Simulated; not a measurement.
# O6La2Co2, a composed functional: a self-consistent calculation at fixed positions

Program: an electronic-structure code (development build), plane waves with its own PAW datasets. The cell matches entry 1533633 of the Crystallography Open Database, at 0.978 times its volume per atom.

## Input

Lengths are in Å, energies in eV and positions fractional. Keys for the starting density, mixing and convergence are left out.

```yaml
crystal:
  lattice:
    - [2.590589, 2.695375, 3.786556]
    - [2.590589, -2.695375, 3.786556]
    - [5.32078, 0.0, 0.0]
  atoms:
    - { symbol: O, position: [0.6932, 0.3068, 0.25] }
    - { symbol: O, position: [0.3068, 0.6932, 0.75] }
    - { symbol: La, position: [0.25019, 0.74981, 0.25] }
    - { symbol: La, position: [0.74981, 0.25019, 0.75] }
    - { symbol: O, position: [0.2625, 0.1961, 0.7948] }
    - { symbol: O, position: [0.8039, 0.7375, 0.7052] }
    - { symbol: O, position: [0.7375, 0.8039, 0.2052] }
    - { symbol: O, position: [0.1961, 0.2625, 0.2948] }
    - { symbol: Co, position: [0.5, 0.0, 0.5] }
    - { symbol: Co, position: [0.0, 0.5, 0.0] }
kpoints:
  mp_grid: { grid: [4, 4, 4], shift: [0.5, 0.5, 0.5] }
magnetization:
  spin_polarized: false
scf:
  occupations: { method: gaussian, width: 0.0718 }
  lower_state_search: "off"
hamiltonian:
  pseudopotentials: { kind: paw }
  xc: { exchange: { rpbe: 0.72, b88: 0.28 }, correlation: lda }
basis:
  ecutwfc: 420
```

## Result

- Free energy: -26447.2046 eV per cell, -2644.7205 eV per atom (its zero depends on the PAW datasets)
- Energy extrapolated to zero smearing: -26447.2035 eV per cell
- Valence electrons: 92
- k-points at the start of the run: 20
- Spin: not polarised

Electrons near each atom are the smooth valence density's integral over a sphere (radii in Å: O 0.95, La 1.40, Co 1.39). The spheres may overlap, only waves up to 11 Å⁻¹ are summed, and the values aren't ionic charges.

| Atom | Electrons |
|---|---|
| O 1 | 5.78 |
| O 2 | 5.78 |
| La 3 | 8.30 |
| La 4 | 8.30 |
| O 5 | 5.78 |
| O 6 | 5.78 |
| O 7 | 5.78 |
| O 8 | 5.78 |
| Co 9 | 17.86 |
| Co 10 | 17.86 |

Long-wave Fourier components of the smooth valence density, as the integral over the cell of the density times exp(-iG·r), in electrons:

| h k l | d, Å | Re | Im |
|---|---|---|---|
| 0 1 0 | 4.392 | -1.04 | 0.00 |
| 1 0 0 | 4.392 | -1.04 | 0.00 |
| 1 1 0 | 3.787 | -25.7 | 0.00 |
| 0 1 1 | 3.787 | -25.1 | 0.00 |
| 1 0 1 | 3.787 | 25.1 | 0.00 |
| 1 -1 0 | 2.695 | -21.2 | 0.00 |
| 0 1 -1 | 2.695 | -20.9 | 0.00 |
| 1 0 -1 | 2.695 | 20.9 | 0.00 |
| 1 2 1 | 2.660 | 22.4 | 0.00 |
| 2 1 1 | 2.660 | -22.4 | 0.00 |
| 1 1 2 | 2.660 | -22.3 | 0.00 |
| 1 -1 1 | 2.297 | 0.94 | 0.00 |
| 1 -1 -1 | 2.297 | -0.94 | 0.00 |
| 0 2 1 | 2.286 | 10.7 | 0.00 |

This state isn't known to be the ground state. Spin polarisation was switched off, and a magnetic state may lie much lower.
